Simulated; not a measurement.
# Hf2Ge4, a composed functional: a self-consistent calculation at fixed positions

Program: an electronic-structure code (development build), plane waves with its own PAW datasets. The cell is a known structure type with other elements put in, then strained and with its atoms displaced. It was generated, and needn't be a real material.

## Input

Lengths are in Å, energies in eV and positions fractional. Keys for the starting density, mixing and convergence are left out.

```yaml
crystal:
  lattice:
    - [-0.03688, 3.896341, 3.908704]
    - [3.884608, -0.025935, 3.897759]
    - [3.875656, 3.876443, -0.016982]
  atoms:
    - { symbol: Hf, position: [0.078693, 0.991595, 0.920465] }
    - { symbol: Hf, position: [0.202443, 0.274107, 0.29507] }
    - { symbol: Ge, position: [0.565704, 0.697033, 0.623358] }
    - { symbol: Ge, position: [0.127353, 0.607421, 0.623651] }
    - { symbol: Ge, position: [0.651308, 0.542497, 0.147296] }
    - { symbol: Ge, position: [0.53492, 0.193546, 0.639857] }
kpoints:
  mp_grid: { grid: [4, 4, 4], shift: [0.5, 0.0, 0.5] }
magnetization:
  spin_polarized: false
scf:
  occupations: { method: fermi_dirac, width: 0.0568 }
  lower_state_search: "off"
hamiltonian:
  pseudopotentials: { kind: paw }
  xc: { exchange: r2scan, correlation: pbesol }
basis:
  ecutwfc: 500
```

## Result

- Free energy: -48720.0896 eV per cell, -8120.0149 eV per atom (its zero depends on the PAW datasets)
- Energy extrapolated to zero smearing: -48720.0745 eV per cell
- Valence electrons: 108
- k-points at the start of the run: 32
- Spin: not polarised

Electrons near each atom are the smooth valence density's integral over a sphere (radii in Å: Hf 1.40, Ge 1.40). The spheres may overlap, only waves up to 11 Å⁻¹ are summed, and the values aren't ionic charges.

| Atom | Electrons |
|---|---|
| Hf 1 | 24.02 |
| Hf 2 | 23.81 |
| Ge 3 | 13.06 |
| Ge 4 | 13.14 |
| Ge 5 | 13.03 |
| Ge 6 | 13.31 |

Long-wave Fourier components of the smooth valence density, as its integral over the cell times exp(-iG·r), in electrons:

| h k l | d, Å | Re | Im |
|---|---|---|---|
| 1 0 0 | 4.533 | 4.36 | -22.2 |
| 0 1 0 | 4.516 | -1.97 | -9.50 |
| 0 0 1 | 4.502 | -4.34 | 5.82 |
| 1 1 1 | 4.476 | 11.4 | 2.52 |
| 1 1 0 | 3.912 | -1.30 | -11.1 |
| 1 0 1 | 3.899 | 12.6 | 1.31 |
| 0 1 1 | 3.898 | -3.08 | 18.0 |
| 1 -1 0 | 2.773 | 28.0 | -7.17 |
| 1 0 -1 | 2.771 | 19.8 | 4.65 |
| 0 1 -1 | 2.764 | 32.2 | -10.8 |
| 2 1 1 | 2.759 | 29.8 | -2.27 |
| 1 2 1 | 2.751 | 31.1 | 13.3 |
| 1 1 2 | 2.741 | 28.4 | 2.40 |
| 2 1 0 | 2.364 | 15.5 | 13.6 |

This state isn't known to be the ground state.
